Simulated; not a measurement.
# Ge4Ta4In2, a composed functional: a self-consistent calculation at fixed positions

Program: an electronic-structure code (development build), plane waves with its own PAW datasets. The cell is a known structure type with other elements put in, then strained and with its atoms displaced. It was generated, and needn't be a real material.

## Input

Lengths are in Å, energies in eV and positions fractional. Keys for the starting density, mixing and convergence are left out.

```yaml
crystal:
  lattice:
    - [6.989796, 0.122482, -0.054521]
    - [0.122482, 6.757258, -0.067464]
    - [-0.031457, -0.038924, 3.944175]
  atoms:
    - { symbol: Ge, position: [0.410598, 0.844646, 0.942222] }
    - { symbol: Ge, position: [0.080055, 0.395712, 0.983084] }
    - { symbol: Ge, position: [0.611823, 0.093471, 0.967466] }
    - { symbol: Ge, position: [0.894563, 0.600745, 0.97516] }
    - { symbol: Ta, position: [0.173863, 0.699846, 0.485586] }
    - { symbol: Ta, position: [0.331598, 0.155471, 0.508151] }
    - { symbol: Ta, position: [0.825664, 0.311326, 0.566555] }
    - { symbol: Ta, position: [0.674286, 0.810518, 0.535692] }
    - { symbol: In, position: [0.002259, 0.99415, 0.036609] }
    - { symbol: In, position: [0.510916, 0.497887, 0.007157] }
kpoints:
  mp_grid: { grid: [3, 3, 5], shift: [0.5, 0.0, 0.5] }
magnetization:
  spin_polarized: false
scf:
  occupations: { method: fermi_dirac }
  lower_state_search: "off"
hamiltonian:
  pseudopotentials: { kind: paw }
  xc:
    exchange: { pbe: { weight: 1.0, kappa: 0.677, mu: 0.1972 } }
    correlation: pbesol
basis:
  ecutwfc: 420
```

## Result

- Free energy: -67962.8567 eV per cell, -6796.2857 eV per atom (its zero depends on the PAW datasets)
- Energy extrapolated to zero smearing: -67962.7341 eV per cell
- Valence electrons: 134
- k-points at the start of the run: 23
- Spin: not polarised

Electrons near each atom are the smooth valence density's integral over a sphere (radii in Å: Ge 1.40, Ta 1.40, In 1.40). The spheres may overlap, only waves up to 11 Å⁻¹ are summed, and the values aren't ionic charges.

| Atom | Electrons |
|---|---|
| Ge 1 | 13.62 |
| Ge 2 | 13.91 |
| Ge 3 | 13.46 |
| Ge 4 | 14.01 |
| Ta 5 | 11.02 |
| Ta 6 | 10.97 |
| Ta 7 | 11.20 |
| Ta 8 | 11.23 |
| In 9 | 11.59 |
| In 10 | 11.62 |

Long-wave Fourier components of the smooth valence density, as its integral over the cell times exp(-iG·r), in electrons:

| h k l | d, Å | Re | Im |
|---|---|---|---|
| 1 0 0 | 6.986 | 0.38 | 4.03 |
| 0 1 0 | 6.753 | 0.12 | 4.95 |
| 1 1 0 | 4.944 | -13.0 | -5.20 |
| 1 -1 0 | 4.772 | -18.7 | 2.15 |
| 0 0 1 | 3.943 | 28.1 | 11.7 |
| 2 0 0 | 3.493 | 14.2 | -0.73 |
| 1 0 -1 | 3.457 | 5.98 | 7.72 |
| 0 1 -1 | 3.434 | -5.05 | 0.99 |
| 1 0 1 | 3.412 | -3.00 | -0.20 |
| 0 1 1 | 3.377 | -4.67 | 0.99 |
| 0 2 0 | 3.377 | 3.13 | 0.17 |
| 2 1 0 | 3.148 | -6.11 | -2.45 |
| 1 1 -1 | 3.121 | -7.23 | 5.06 |
| 1 2 0 | 3.083 | 7.37 | 5.57 |

This state isn't known to be the ground state.
